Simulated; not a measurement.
# C2Y4, PBE with spin-orbit coupling: a self-consistent calculation at fixed positions

Program: an electronic-structure code (development build), plane waves with its own PAW datasets. The cell is a known structure type with other elements put in, at an estimated volume, with no exact symmetry. It was generated, and needn't be a real material.

## Input

Lengths are in Å, energies in eV and positions fractional. Keys for the starting density, mixing and convergence are left out.

```yaml
crystal:
  lattice:
    - [5.57985585, 3.14134479, -0.12427026]
    - [-1.87061941, 3.15982189, 0.04769841]
    - [-0.13670663, -2.09449228, 6.11422991]
  atoms:
    - { symbol: C, position: [0.990953, 0.976495, 0.013494] }
    - { symbol: C, position: [0.486252, 0.501842, 0.978903] }
    - { symbol: "Y", position: [0.152887, 0.390341, 0.759287] }
    - { symbol: "Y", position: [0.633023, 0.891796, 0.783978] }
    - { symbol: "Y", position: [0.376566, 0.117963, 0.238812] }
    - { symbol: "Y", position: [0.878837, 0.579961, 0.220859] }
kpoints:
  mp_grid: { grid: [3, 5, 3], shift: [0.0, 0.0, 0.0] }
magnetization:
  noncollinear: true
  spin_orbit: true
scf:
  occupations: { method: fermi_dirac }
hamiltonian:
  pseudopotentials: { kind: paw_fr }
  xc: pbe
basis:
  ecutwfc: 420
```

## Result

- Free energy: -15900.8579 eV per cell, -2650.1430 eV per atom (its zero depends on the PAW datasets)
- Energy extrapolated to zero smearing: -15900.7772 eV per cell
- Valence electrons: 52
- k-points at the start of the run: 23
- Spin: spinor wavefunctions, with every site's spin moment under 0.01 μB

Electrons near each atom are the smooth valence density's integral over a sphere (radii in Å: C 1.06, Y 1.40). The spheres may overlap, only waves up to 11 Å⁻¹ are summed, and the values aren't ionic charges.

| Atom | Electrons |
|---|---|
| C 1 | 3.60 |
| C 2 | 3.66 |
| Y 3 | 8.90 |
| Y 4 | 8.94 |
| Y 5 | 8.82 |
| Y 6 | 8.91 |

Long-wave Fourier components of the smooth valence density, as its integral over the cell times exp(-iG·r), in electrons:

| h k l | d, Å | Re | Im |
|---|---|---|---|
| 1 0 0 | 6.263 | -0.77 | -0.90 |
| 0 0 1 | 6.112 | 12.0 | 0.15 |
| 1 0 -1 | 4.916 | -0.82 | 2.84 |
| 1 0 1 | 3.979 | 0.41 | -0.12 |
| 0 1 0 | 3.540 | -0.86 | -0.70 |
| 0 1 -1 | 3.491 | 1.10 | 1.18 |
| 1 -1 0 | 3.187 | 3.37 | 0.32 |
| 2 0 0 | 3.131 | 2.98 | 1.14 |
| 1 1 -1 | 3.108 | 6.00 | 0.52 |
| 2 0 -1 | 3.057 | -15.9 | 3.28 |
| 0 0 2 | 3.056 | -15.3 | 0.42 |
| 1 0 -2 | 3.004 | 0.65 | 3.97 |
| 1 -1 1 | 2.994 | -15.9 | 2.25 |
| 1 1 0 | 2.986 | -15.5 | 1.39 |

This state isn't known to be the ground state.
